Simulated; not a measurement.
# Au2Br6Rb2, r2SCAN: a self-consistent calculation at fixed positions

Program: an electronic-structure code (development build), plane waves with its own PAW datasets. The cell is a known structure type with other elements put in, at an estimated volume. It was generated, and needn't be a real material.

## Input

Lengths are in Å, energies in eV and positions fractional. Keys for the starting density, mixing and convergence are left out.

```yaml
crystal:
  lattice:
    - [0.0, 7.745414, 0.0]
    - [7.745414, 0.0, 0.0]
    - [3.872707, 3.872707, -5.643905]
  atoms:
    - { symbol: Au, position: [0.0, 0.0, 0.0] }
    - { symbol: Au, position: [0.5, 0.5, 0.0] }
    - { symbol: Br, position: [0.222, 0.222, 0.0] }
    - { symbol: Br, position: [0.222, 0.778, 0.0] }
    - { symbol: Br, position: [0.778, 0.778, 0.0] }
    - { symbol: Br, position: [0.778, 0.222, 0.0] }
    - { symbol: Br, position: [0.7122, 0.7122, 0.5756] }
    - { symbol: Br, position: [0.2878, 0.2878, 0.4244] }
    - { symbol: Rb, position: [0.75, 0.25, 0.5] }
    - { symbol: Rb, position: [0.25, 0.75, 0.5] }
kpoints:
  mp_grid: { grid: [3, 3, 3], shift: [0.0, 0.0, 0.0] }
magnetization:
  spin_polarized: false
scf:
  occupations: { method: cold, width: 0.0265 }
  lower_state_search: "off"
hamiltonian:
  pseudopotentials: { kind: paw }
  xc: r2scan
basis:
  ecutwfc: 500
```

## Result

- Free energy: -49649.9280 eV per cell, -4964.9928 eV per atom (its zero depends on the PAW datasets)
- Energy extrapolated to zero smearing: -49649.9280 eV per cell
- Valence electrons: 98
- k-points at the start of the run: 6
- Spin: not polarised

Electrons near each atom are the smooth valence density's integral over a sphere (radii in Å: Au 1.40, Br 1.40, Rb 1.40). The spheres may overlap, only waves up to 11 Å⁻¹ are summed, and the values aren't ionic charges.

| Atom | Electrons |
|---|---|
| Au 1 | 17.99 |
| Au 2 | 17.88 |
| Br 3 | 6.13 |
| Br 4 | 6.13 |
| Br 5 | 6.13 |
| Br 6 | 6.13 |
| Br 7 | 6.17 |
| Br 8 | 6.17 |
| Rb 9 | 7.43 |
| Rb 10 | 7.43 |

Long-wave Fourier components of the smooth valence density, as the integral over the cell of the density times exp(-iG·r), in electrons:

| h k l | d, Å | Re | Im |
|---|---|---|---|
| 0 1 0 | 6.386 | 1.24 | 0.00 |
| 0 1 1 | 6.386 | 1.24 | 0.00 |
| 1 0 0 | 6.386 | 1.24 | 0.00 |
| 1 0 1 | 6.386 | 1.24 | 0.00 |
| 0 0 1 | 5.644 | 31.1 | 0.00 |
| 1 1 1 | 5.477 | 30.3 | 0.00 |
| 1 -1 0 | 5.477 | 30.3 | 0.00 |
| 1 1 0 | 3.930 | 32.0 | 0.00 |
| 1 1 2 | 3.930 | 32.0 | 0.00 |
| 1 -1 1 | 3.930 | 32.0 | 0.00 |
| 1 -1 -1 | 3.930 | 32.0 | 0.00 |
| 0 2 1 | 3.873 | 31.4 | 0.00 |
| 2 0 1 | 3.873 | 31.4 | 0.00 |
| 0 1 2 | 3.384 | 6.93 | 0.00 |

This state isn't known to be the ground state.
